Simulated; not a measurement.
# Cd2Ta4S8, r2SCAN: a self-consistent calculation at fixed positions

Program: an electronic-structure code (development build), plane waves with its own PAW datasets. The cell is a known structure type with other elements put in, at an estimated volume. It was generated, and needn't be a real material.

## Input

Lengths are in Å, energies in eV and positions fractional. Keys for the starting density, mixing and convergence are left out.

```yaml
crystal:
  lattice:
    - [0.0, 5.201404, 5.201404]
    - [5.201404, 0.0, 5.201404]
    - [5.201404, 5.201404, 0.0]
  atoms:
    - { symbol: Cd, position: [0.0, 0.0, 0.0] }
    - { symbol: Cd, position: [0.25, 0.25, 0.25] }
    - { symbol: Ta, position: [0.625, 0.625, 0.625] }
    - { symbol: Ta, position: [0.125, 0.625, 0.625] }
    - { symbol: Ta, position: [0.625, 0.625, 0.125] }
    - { symbol: Ta, position: [0.625, 0.125, 0.625] }
    - { symbol: S, position: [0.3894, 0.3894, 0.3894] }
    - { symbol: S, position: [0.4182, 0.8606, 0.8606] }
    - { symbol: S, position: [0.3894, 0.3894, 0.8318] }
    - { symbol: S, position: [0.8606, 0.4182, 0.8606] }
    - { symbol: S, position: [0.8318, 0.3894, 0.3894] }
    - { symbol: S, position: [0.8606, 0.8606, 0.8606] }
    - { symbol: S, position: [0.3894, 0.8318, 0.3894] }
    - { symbol: S, position: [0.8606, 0.8606, 0.4182] }
kpoints:
  mp_grid: { grid: [3, 3, 3], shift: [0.0, 0.0, 0.0] }
magnetization:
  spin_polarized: false
scf:
  occupations: { method: fermi_dirac }
  lower_state_search: "off"
hamiltonian:
  pseudopotentials: { kind: paw }
  xc: r2scan
basis:
  ecutwfc: 500
```

## Result

- Free energy: -63571.2440 eV per cell, -4540.8031 eV per atom (its zero depends on the PAW datasets)
- Energy extrapolated to zero smearing: -63571.0737 eV per cell
- Valence electrons: 140
- k-points at the start of the run: 4
- Spin: not polarised

Electrons near each atom are the smooth valence density's integral over a sphere (radii in Å: Cd 1.40, Ta 1.40, S 1.32). The spheres may overlap, only waves up to 11 Å⁻¹ are summed, and the values aren't ionic charges.

| Atom | Electrons |
|---|---|
| Cd 1 | 18.81 |
| Cd 2 | 18.81 |
| Ta 3 | 11.32 |
| Ta 4 | 11.32 |
| Ta 5 | 11.32 |
| Ta 6 | 11.32 |
| S 7 | 5.64 |
| S 8 | 5.64 |
| S 9 | 5.64 |
| S 10 | 5.64 |
| S 11 | 5.64 |
| S 12 | 5.64 |
| S 13 | 5.64 |
| S 14 | 5.64 |

Long-wave Fourier components of the smooth valence density, as its integral over the cell times exp(-iG·r), in electrons:

| h k l | d, Å | Re | Im |
|---|---|---|---|
| 0 1 0 | 6.006 | -1.01 | 1.01 |
| 1 0 0 | 6.006 | -1.01 | 1.01 |
| 1 1 1 | 6.006 | -1.01 | -1.01 |
| 0 0 1 | 6.006 | -1.01 | 1.01 |
| 1 -1 0 | 3.678 | 31.0 | 0.00 |
| 1 2 1 | 3.678 | 31.0 | 0.00 |
| 2 1 1 | 3.678 | 31.0 | 0.00 |
| 0 1 -1 | 3.678 | 31.0 | 0.00 |
| 1 0 -1 | 3.678 | 31.0 | 0.00 |
| 1 1 2 | 3.678 | 31.0 | 0.00 |
| 0 2 1 | 3.137 | 22.8 | 22.8 |
| 1 -1 1 | 3.137 | 22.8 | -22.8 |
| 1 -1 -1 | 3.137 | 22.8 | 22.8 |
| 2 0 1 | 3.137 | 22.8 | 22.8 |

This state isn't known to be the ground state.
